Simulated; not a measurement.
# CsAlV2O8, r2SCAN: a self-consistent calculation at fixed positions

Program: an electronic-structure code (development build), plane waves with its own PAW datasets. The cell is a known structure type with other elements put in, at an estimated volume. It was generated, and needn't be a real material.

## Input

Lengths are in Å, energies in eV and positions fractional. Keys for the starting density, mixing and convergence are left out.

```yaml
crystal:
  lattice:
    - [5.584547, 0.0, 0.0]
    - [-2.792274, 4.836363, 0.0]
    - [0.0, 0.0, 8.085571]
  atoms:
    - { symbol: Cs, position: [0.0, 0.0, 0.0] }
    - { symbol: Al, position: [0.0, 0.0, 0.5] }
    - { symbol: V, position: [0.33333, 0.66667, 0.70401] }
    - { symbol: V, position: [0.66667, 0.33333, 0.29599] }
    - { symbol: O, position: [0.33333, 0.66667, 0.9182] }
    - { symbol: O, position: [0.66667, 0.33333, 0.0818] }
    - { symbol: O, position: [0.1585, 0.317, 0.6377] }
    - { symbol: O, position: [0.683, 0.8415, 0.6377] }
    - { symbol: O, position: [0.1585, 0.8415, 0.6377] }
    - { symbol: O, position: [0.317, 0.1585, 0.3623] }
    - { symbol: O, position: [0.8415, 0.683, 0.3623] }
    - { symbol: O, position: [0.8415, 0.1585, 0.3623] }
kpoints:
  mp_grid: { grid: [4, 4, 3], shift: [0.0, 0.0, 0.5] }
magnetization:
  spin_polarized: false
scf:
  occupations: { method: fermi_dirac, width: 0.0375 }
  lower_state_search: "off"
hamiltonian:
  pseudopotentials: { kind: paw }
  xc: r2scan
basis:
  ecutwfc: 500
```

## Result

- Free energy: -16615.0534 eV per cell, -1384.5878 eV per atom (its zero depends on the PAW datasets)
- Energy extrapolated to zero smearing: -16615.0201 eV per cell
- Valence electrons: 86
- k-points at the start of the run: 9
- Spin: not polarised

Electrons near each atom are the smooth valence density's integral over a sphere (radii in Å: Cs 1.40, Al 1.40, V 1.40, O 0.95). The spheres may overlap, only waves up to 11 Å⁻¹ are summed, and the values aren't ionic charges.

| Atom | Electrons |
|---|---|
| Cs 1 | 6.68 |
| Al 2 | 3.70 |
| V 3 | 14.05 |
| V 4 | 14.05 |
| O 5 | 5.56 |
| O 6 | 5.56 |
| O 7 | 5.67 |
| O 8 | 5.67 |
| O 9 | 5.67 |
| O 10 | 5.67 |
| O 11 | 5.67 |
| O 12 | 5.67 |

Long-wave Fourier components of the smooth valence density, as its integral over the cell times exp(-iG·r), in electrons:

| h k l | d, Å | Re | Im |
|---|---|---|---|
| 0 0 1 | 8.086 | -14.0 | 0.00 |
| 0 1 0 | 4.836 | -1.41 | 0.00 |
| 1 0 0 | 4.836 | -1.41 | 0.00 |
| 1 -1 0 | 4.836 | -1.41 | 0.00 |
| 0 1 1 | 4.151 | -29.2 | 0.00 |
| 0 1 -1 | 4.151 | 24.2 | 0.00 |
| 1 0 1 | 4.151 | 24.2 | 0.00 |
| 1 0 -1 | 4.151 | -29.2 | 0.00 |
| 1 -1 1 | 4.151 | -29.2 | 0.00 |
| 1 -1 -1 | 4.151 | 24.2 | 0.00 |
| 0 0 2 | 4.043 | -9.96 | 0.00 |
| 0 1 2 | 3.102 | 15.2 | 0.00 |
| 0 1 -2 | 3.102 | -0.76 | 0.00 |
| 1 0 2 | 3.102 | -0.76 | 0.00 |

This state isn't known to be the ground state.
